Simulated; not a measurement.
# O2CH4, PBE: a self-consistent calculation at fixed positions

Program: an electronic-structure code (development build), plane waves with its own PAW datasets. The system is an isolated atom, molecule or cluster in a periodic box.

## Input

Lengths are in Å, energies in eV and positions fractional. Keys for the starting density, mixing and convergence are left out.

```yaml
crystal:
  lattice:
    - [11.369374, 0.0, 0.0]
    - [0.0, 11.258173, 0.0]
    - [0.0, 0.0, 10.326112]
  atoms:
    - { symbol: O, position: [0.401469529, 0.528890707, 0.579084459] }
    - { symbol: C, position: [0.510014999, 0.472412444, 0.525122517] }
    - { symbol: O, position: [0.605814095, 0.542186247, 0.550875641] }
    - { symbol: H, position: [0.382292009, 0.599602358, 0.513981291] }
    - { symbol: H, position: [0.507801407, 0.386068052, 0.54795325] }
    - { symbol: H, position: [0.486516886, 0.486894998, 0.420915541] }
    - { symbol: H, position: [0.617707991, 0.613931948, 0.501040123] }
kpoints:
  mp_grid: { grid: [1, 1, 1], shift: [0.0, 0.0, 0.0] }
magnetization:
  spin_polarized: false
scf:
  occupations: { method: fermi_dirac }
  lower_state_search: "off"
hamiltonian:
  pseudopotentials: { kind: paw }
  xc: pbe
basis:
  ecutwfc: 420
```

## Result

- Free energy: -1447.7354 eV per cell, -206.8193 eV per atom (its zero depends on the PAW datasets)
- Energy extrapolated to zero smearing: -1447.7354 eV per cell
- Valence electrons: 20
- k-points at the start of the run: 1
- Spin: not polarised

Electrons near each atom are the smooth valence density's integral over a sphere (radii in Å: O 0.95, C 1.06, H 0.66). The spheres may overlap, only waves up to 11 Å⁻¹ are summed, and the values aren't ionic charges.

| Atom | Electrons |
|---|---|
| O 1 | 5.80 |
| C 2 | 4.95 |
| O 3 | 6.02 |
| H 4 | 0.85 |
| H 5 | 1.00 |
| H 6 | 0.87 |
| H 7 | 1.04 |

Long-wave Fourier components of the smooth valence density, as its integral over the cell times exp(-iG·r), in electrons:

| h k l | d, Å | Re | Im |
|---|---|---|---|
| 1 0 0 | 11.369 | -16.5 | 0.38 |
| 0 1 0 | 11.258 | -18.5 | 2.32 |
| 0 0 1 | 10.326 | -18.0 | 5.39 |
| 1 1 0 | 8.000 | 15.0 | -1.80 |
| 1 -1 0 | 8.000 | 15.6 | 1.26 |
| 1 0 1 | 7.644 | 15.3 | -4.87 |
| 1 0 -1 | 7.644 | 14.4 | 3.64 |
| 0 1 1 | 7.610 | 15.7 | -7.09 |
| 0 1 -1 | 7.610 | 17.6 | 2.97 |
| 1 1 1 | 6.324 | -13.2 | 5.83 |
| 1 1 -1 | 6.324 | -13.6 | -2.15 |
| 1 -1 1 | 6.324 | -15.2 | 3.09 |
| 1 -1 -1 | 6.324 | -13.0 | -4.78 |
| 2 0 0 | 5.685 | 8.18 | -0.44 |

This state isn't known to be the ground state.
